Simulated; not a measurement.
# Br6Co2Rb2, PBE +U: a self-consistent calculation at fixed positions

Program: an electronic-structure code (development build), plane waves with its own PAW datasets. The cell is a known structure type with other elements put in, at an estimated volume. It was generated, and needn't be a real material.

## Input

Lengths are in Å, energies in eV and positions fractional. Keys for the starting density, mixing and convergence are left out.

```yaml
crystal:
  lattice:
    - [3.785608, 6.556865, 0.0]
    - [-3.785608, 6.556865, 0.0]
    - [0.0, 0.0, 6.286602]
  symmetry: { detect: false, time_reversal: true }
  atoms:
    - { symbol: Br, position: [0.163, 0.163, 0.25] }
    - { symbol: Br, position: [0.837, 0.326, 0.75] }
    - { symbol: Br, position: [0.674, 0.163, 0.25] }
    - { symbol: Br, position: [0.837, 0.837, 0.75] }
    - { symbol: Br, position: [0.163, 0.674, 0.25] }
    - { symbol: Br, position: [0.326, 0.837, 0.75] }
    - { symbol: Co, position: [0.0, 0.0, 0.0], spin: 3.0 }
    - { symbol: Co, position: [0.0, 0.0, 0.5], spin: 3.0 }
    - { symbol: Rb, position: [0.3333, 0.3334, 0.75] }
    - { symbol: Rb, position: [0.6666, 0.6667, 0.25] }
kpoints:
  mp_grid: { grid: [3, 3, 3], shift: [0.0, 0.0, 0.0] }
magnetization:
  spin_polarized: true
  magnetic_field: 46.82
scf:
  occupations: { method: methfessel_paxton, width: 0.1177 }
  lower_state_search: standard
hamiltonian:
  pseudopotentials: { kind: paw }
  xc: pbe
  hubbard:
    projectors: all-electron-ortho-atomic
    sites: [{ species: Co, l: d, u_eff: 4.77 }]
basis:
  ecutwfc: 420
```

## Result

- Free energy: -33493.2354 eV per cell, -3349.3235 eV per atom (its zero depends on the PAW datasets)
- Energy extrapolated to zero smearing: -33493.2354 eV per cell
- Valence electrons: 94
- k-points at the start of the run: 14
- Spin: collinear
- Total spin moment of the cell: about 6.0 μB

Electrons near each atom are the smooth valence density's integral over a sphere (radii in Å: Br 1.40, Co 1.39, Rb 1.40). The spheres may overlap, only waves up to 11 Å⁻¹ are summed, and the values aren't ionic charges. The spin moments are the program's own, from other spheres that don't overlap.

| Atom | Electrons | Spin moment, μB |
|---|---|---|
| Br 1 | 6.10 | 0.06 |
| Br 2 | 6.11 | 0.06 |
| Br 3 | 6.11 | 0.06 |
| Br 4 | 6.10 | 0.06 |
| Br 5 | 6.11 | 0.06 |
| Br 6 | 6.11 | 0.06 |
| Co 7 | 15.91 | 2.68 |
| Co 8 | 15.91 | 2.68 |
| Rb 9 | 7.43 | 0.00 |
| Rb 10 | 7.43 | 0.00 |

Long-wave Fourier components of the smooth valence density, as its integral over the cell times exp(-iG·r), in electrons:

| h k l | d, Å | Re | Im |
|---|---|---|---|
| 0 1 0 | 6.557 | 30.8 | 0.00 |
| 1 0 0 | 6.557 | 30.8 | 0.00 |
| 1 1 0 | 6.557 | 30.8 | 0.00 |
| 0 1 1 | 4.538 | 2.65 | 0.00 |
| 0 1 -1 | 4.538 | -2.65 | 0.00 |
| 1 0 1 | 4.538 | 2.62 | 0.00 |
| 1 0 -1 | 4.538 | -2.62 | 0.00 |
| 1 1 1 | 4.538 | -2.63 | 0.00 |
| 1 1 -1 | 4.538 | 2.63 | 0.00 |
| 1 -1 0 | 3.786 | 29.7 | 0.01 |
| 1 2 0 | 3.786 | 29.7 | 0.00 |
| 2 1 0 | 3.786 | 29.7 | 0.00 |
| 0 2 0 | 3.278 | 11.2 | 0.00 |
| 2 0 0 | 3.278 | 11.2 | 0.00 |

This state isn't known to be the ground state.
